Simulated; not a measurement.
# F2Ce2S2, Hartree-Fock: a self-consistent calculation at fixed positions

Program: an electronic-structure code (development build), plane waves with its own PAW datasets. The cell is a known structure type with other elements put in, at an estimated volume. It was generated, and needn't be a real material.

## Input

Lengths are in Å, energies in eV and positions fractional. Keys for the starting density, mixing and convergence are left out.

```yaml
crystal:
  lattice:
    - [4.07149303, 0.0, 0.0]
    - [0.0, 4.07149303, 0.0]
    - [0.0, 0.0, 7.02437792]
  atoms:
    - { symbol: F, position: [0.75, 0.25, 0.0] }
    - { symbol: F, position: [0.25, 0.75, 0.0] }
    - { symbol: Ce, position: [0.25, 0.25, 0.2305] }
    - { symbol: Ce, position: [0.75, 0.75, 0.7695] }
    - { symbol: S, position: [0.25, 0.25, 0.648] }
    - { symbol: S, position: [0.75, 0.75, 0.352] }
kpoints:
  mp_grid: { grid: [3, 3, 2], shift: [0, 0, 0] }
magnetization:
  spin_polarized: false
scf:
  occupations: { method: fermi_dirac }
hamiltonian:
  pseudopotentials: { kind: paw }
  xc: hf
basis:
  ecutwfc: 420
```

## Result

The hybrid ran on the mesh above. Its free energy and density were then corrected to a 5×5×3 mesh, by adding the change that a PBE run showed between the two meshes.

- Free energy: -16381.8401 eV per cell, -2730.3067 eV per atom (its zero depends on the PAW datasets)
- Valence electrons: 50
- k-points at the start of the run: 6
- Spin: not polarised

Electrons near each atom are the smooth valence density's integral over a sphere (radii in Å: F 0.96, Ce 1.40, S 1.32). The spheres may overlap, only waves up to 11 Å⁻¹ are summed, and the values aren't ionic charges.

| Atom | Electrons |
|---|---|
| F 1 | 6.85 |
| F 2 | 6.85 |
| Ce 3 | 8.90 |
| Ce 4 | 8.90 |
| S 5 | 5.49 |
| S 6 | 5.49 |

Long-wave Fourier components of the smooth valence density, as its integral over the cell times exp(-iG·r), in electrons:

| h k l | d, Å | Re | Im |
|---|---|---|---|
| 0 0 1 | 7.024 | 9.31 | 0.00 |
| 0 1 1 | 3.522 | -5.40 | 0.00 |
| 0 1 -1 | 3.522 | 5.40 | 0.00 |
| 1 0 1 | 3.522 | -5.40 | 0.00 |
| 1 0 -1 | 3.522 | 5.40 | 0.00 |
| 0 0 2 | 3.512 | -1.03 | 0.00 |
| 1 1 0 | 2.879 | -2.14 | 0.00 |
| 1 -1 0 | 2.879 | 2.14 | 0.00 |
| 1 1 1 | 2.664 | 12.1 | 0.00 |
| 1 1 -1 | 2.664 | 12.1 | 0.00 |
| 1 -1 1 | 2.664 | -12.1 | 0.00 |
| 1 -1 -1 | 2.664 | -12.1 | 0.00 |
| 0 1 2 | 2.659 | -5.63 | 0.00 |
| 0 1 -2 | 2.659 | 5.63 | 0.00 |

A later search on this cell and these settings reached a lower state, so the state above isn't the ground state.
